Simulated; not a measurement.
# Ti2Se2, r2SCAN: a self-consistent calculation at fixed positions

Program: an electronic-structure code (development build), plane waves with its own PAW datasets. The cell is a known structure type with other elements put in, at an estimated volume. It was generated, and needn't be a real material.

## Input

Lengths are in Å, energies in eV and positions fractional. Keys for the starting density, mixing and convergence are left out.

```yaml
crystal:
  lattice:
    - [5.44128732, 2.72064366, 2.72064366]
    - [2.72064366, 5.44128732, 2.72064366]
    - [2.72064366, 2.72064366, 5.44128732]
  atoms:
    - { symbol: Ti, position: [0.0, 0.0, 0.0], spin: 2.0 }
    - { symbol: Ti, position: [0.5, 0.5, 0.5], spin: -2.0 }
    - { symbol: Se, position: [0.25, 0.25, 0.25] }
    - { symbol: Se, position: [0.75, 0.75, 0.75] }
kpoints:
  mp_grid: { grid: [6, 6, 6], shift: [0.0, 0.0, 0.0] }
magnetization:
  spin_polarized: true
scf:
  occupations: { method: fermi_dirac }
hamiltonian:
  pseudopotentials: { kind: paw }
  xc: r2scan
basis:
  ecutwfc: 500
```

## Result

- Free energy: -15969.4072 eV per cell, -3992.3518 eV per atom (its zero depends on the PAW datasets)
- Energy extrapolated to zero smearing: -15969.3593 eV per cell
- Valence electrons: 56
- k-points at the start of the run: 32
- Spin: collinear
- Total spin moment of the cell: about 0.0 μB

Electrons near each atom are the smooth valence density's integral over a sphere (radii in Å: Ti 1.40, Se 1.40). The spheres may overlap, only waves up to 11 Å⁻¹ are summed, and the values aren't ionic charges. The spin moments are the program's own, from other spheres that don't overlap.

| Atom | Electrons | Spin moment, μB |
|---|---|---|
| Ti 1 | 10.74 | 1.44 |
| Ti 2 | 10.74 | -1.44 |
| Se 3 | 15.24 | 0.00 |
| Se 4 | 15.24 | 0.00 |

Long-wave Fourier components of the smooth valence density, as the integral over the cell of the density times exp(-iG·r), in electrons:

| h k l | d, Å | Re | Im |
|---|---|---|---|
| 2 2 2 | 3.142 | -7.36 | 0.00 |
| 0 1 1 | 3.142 | -7.41 | 0.00 |
| 1 0 1 | 3.142 | -7.41 | 0.00 |
| 1 1 0 | 3.142 | -7.41 | 0.00 |
| 2 1 1 | 2.721 | 33.9 | 0.00 |
| 1 1 2 | 2.721 | 33.9 | 0.00 |
| 1 2 1 | 2.721 | 33.9 | 0.00 |
| 3 3 2 | 1.924 | 24.4 | 0.00 |
| 3 2 3 | 1.924 | 24.4 | 0.00 |
| 1 0 -1 | 1.924 | 24.1 | 0.00 |
| 1 -1 0 | 1.924 | 24.1 | 0.00 |
| 2 3 3 | 1.924 | 24.4 | 0.00 |
| 0 1 -1 | 1.924 | 24.1 | 0.00 |
| 3 1 2 | 1.641 | -5.11 | 0.00 |

This state isn't known to be the ground state.
